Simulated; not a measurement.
# Nd2Rh2AlC, PBE: a self-consistent calculation at fixed positions

Program: an electronic-structure code (development build), plane waves with its own PAW datasets. The cell is disordered. It was generated, and needn't be a real material.

## Input

Lengths are in Å, energies in eV and positions fractional. Keys for the starting density, mixing and convergence are left out.

```yaml
crystal:
  lattice:
    - [5.037539, -0.339705, 0.767189]
    - [-0.00737, 4.66104, 0.790263]
    - [0.339238, -0.365193, 5.524988]
  atoms:
    - { symbol: Nd, position: [0.512294, 0.007384, 0.890325] }
    - { symbol: Nd, position: [0.039704, 0.479217, 0.863488] }
    - { symbol: Rh, position: [0.167986, 0.991556, 0.489771] }
    - { symbol: Rh, position: [0.823938, 0.320822, 0.406506] }
    - { symbol: Al, position: [0.550266, 0.715193, 0.446397] }
    - { symbol: C, position: [0.453918, 0.339383, 0.247864] }
kpoints:
  mp_grid: { grid: [4, 4, 4], shift: [0.0, 0.5, 0.0] }
magnetization:
  spin_polarized: false
scf:
  occupations: { method: fermi_dirac }
  lower_state_search: "off"
hamiltonian:
  pseudopotentials: { kind: paw }
  xc: pbe
basis:
  ecutwfc: 420
```

## Result

- Free energy: -28251.6172 eV per cell, -4708.6029 eV per atom (its zero depends on the PAW datasets)
- Energy extrapolated to zero smearing: -28251.0108 eV per cell
- Valence electrons: 69
- k-points at the start of the run: 32
- Spin: not polarised

Electrons near each atom are the smooth valence density's integral over a sphere (radii in Å: Nd 1.40, Rh 1.40, Al 1.40, C 1.06). The spheres may overlap, only waves up to 11 Å⁻¹ are summed, and the values aren't ionic charges.

| Atom | Electrons |
|---|---|
| Nd 1 | 11.59 |
| Nd 2 | 11.55 |
| Rh 3 | 16.27 |
| Rh 4 | 16.29 |
| Al 5 | 2.32 |
| C 6 | 3.38 |

Long-wave Fourier components of the smooth valence density, as its integral over the cell times exp(-iG·r), in electrons:

| h k l | d, Å | Re | Im |
|---|---|---|---|
| 0 0 1 | 5.384 | -13.3 | 1.84 |
| 1 0 0 | 4.978 | 8.33 | -1.87 |
| 0 1 0 | 4.693 | 5.95 | -14.8 |
| 1 0 1 | 4.136 | -5.24 | 0.82 |
| 0 1 1 | 3.754 | -14.0 | 9.53 |
| 1 -1 0 | 3.532 | -19.4 | -8.57 |
| 0 1 -1 | 3.354 | 0.44 | 3.67 |
| 1 0 -1 | 3.310 | -15.8 | 0.32 |
| 1 1 0 | 3.308 | -0.48 | -15.4 |
| 1 1 1 | 3.154 | -25.8 | 4.22 |
| 1 -1 1 | 3.054 | -9.04 | 5.80 |
| 1 -1 -1 | 2.862 | -0.87 | 14.8 |
| 0 0 2 | 2.692 | 11.7 | 21.1 |
| 1 0 2 | 2.621 | 0.10 | 0.44 |

This state isn't known to be the ground state.
